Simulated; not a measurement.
# F2Zn2P2Te2, PBE: a self-consistent calculation at fixed positions

Program: an electronic-structure code (development build), plane waves with its own PAW datasets. The cell is a known structure type with other elements put in, at an estimated volume. It was generated, and needn't be a real material.

## Input

Lengths are in Å, energies in eV and positions fractional. Keys for the starting density, mixing and convergence are left out.

```yaml
crystal:
  lattice:
    - [4.114204, 0.0, 0.0]
    - [0.0, 4.114204, 0.0]
    - [0.0, 0.0, 9.361553]
  atoms:
    - { symbol: F, position: [0.25, 0.25, 0.33177] }
    - { symbol: F, position: [0.75, 0.75, 0.66823] }
    - { symbol: Zn, position: [0.25, 0.75, 0.0] }
    - { symbol: Zn, position: [0.75, 0.25, 0.0] }
    - { symbol: P, position: [0.75, 0.75, 0.1491] }
    - { symbol: P, position: [0.25, 0.25, 0.8509] }
    - { symbol: Te, position: [0.25, 0.75, 0.5] }
    - { symbol: Te, position: [0.75, 0.25, 0.5] }
kpoints:
  mp_grid: { grid: [5, 5, 2], shift: [0.0, 0.0, 0.0] }
magnetization:
  spin_polarized: false
scf:
  occupations: { method: methfessel_paxton, width: 0.0183 }
  lower_state_search: "off"
hamiltonian:
  pseudopotentials: { kind: paw }
  xc: pbe
basis:
  ecutwfc: 420
```

## Result

- Free energy: -23721.3880 eV per cell, -2965.1735 eV per atom (its zero depends on the PAW datasets)
- Energy extrapolated to zero smearing: -23721.3879 eV per cell
- Valence electrons: 80
- k-points at the start of the run: 12
- Spin: not polarised

Electrons near each atom are the smooth valence density's integral over a sphere (radii in Å: F 0.96, Zn 1.40, P 1.39, Te 1.40). The spheres may overlap, only waves up to 11 Å⁻¹ are summed, and the values aren't ionic charges.

| Atom | Electrons |
|---|---|
| F 1 | 6.63 |
| F 2 | 6.63 |
| Zn 3 | 11.29 |
| Zn 4 | 11.29 |
| P 5 | 4.28 |
| P 6 | 4.28 |
| Te 7 | 13.89 |
| Te 8 | 13.89 |

Long-wave Fourier components of the smooth valence density, as its integral over the cell times exp(-iG·r), in electrons:

| h k l | d, Å | Re | Im |
|---|---|---|---|
| 0 0 1 | 9.362 | -8.31 | 0.00 |
| 0 0 2 | 4.681 | 36.3 | 0.00 |
| 0 1 1 | 3.767 | -6.38 | 0.00 |
| 0 1 -1 | 3.767 | 6.38 | 0.00 |
| 1 0 1 | 3.767 | -6.38 | 0.00 |
| 1 0 -1 | 3.767 | 6.38 | 0.00 |
| 0 0 3 | 3.120 | 5.38 | 0.00 |
| 0 1 2 | 3.090 | 13.0 | 0.00 |
| 0 1 -2 | 3.090 | -13.0 | 0.00 |
| 1 0 2 | 3.090 | 13.0 | 0.00 |
| 1 0 -2 | 3.090 | -13.0 | 0.00 |
| 1 1 0 | 2.909 | 20.4 | 0.00 |
| 1 -1 0 | 2.909 | -20.4 | 0.00 |
| 1 1 1 | 2.778 | 2.25 | 0.00 |

This state isn't known to be the ground state.
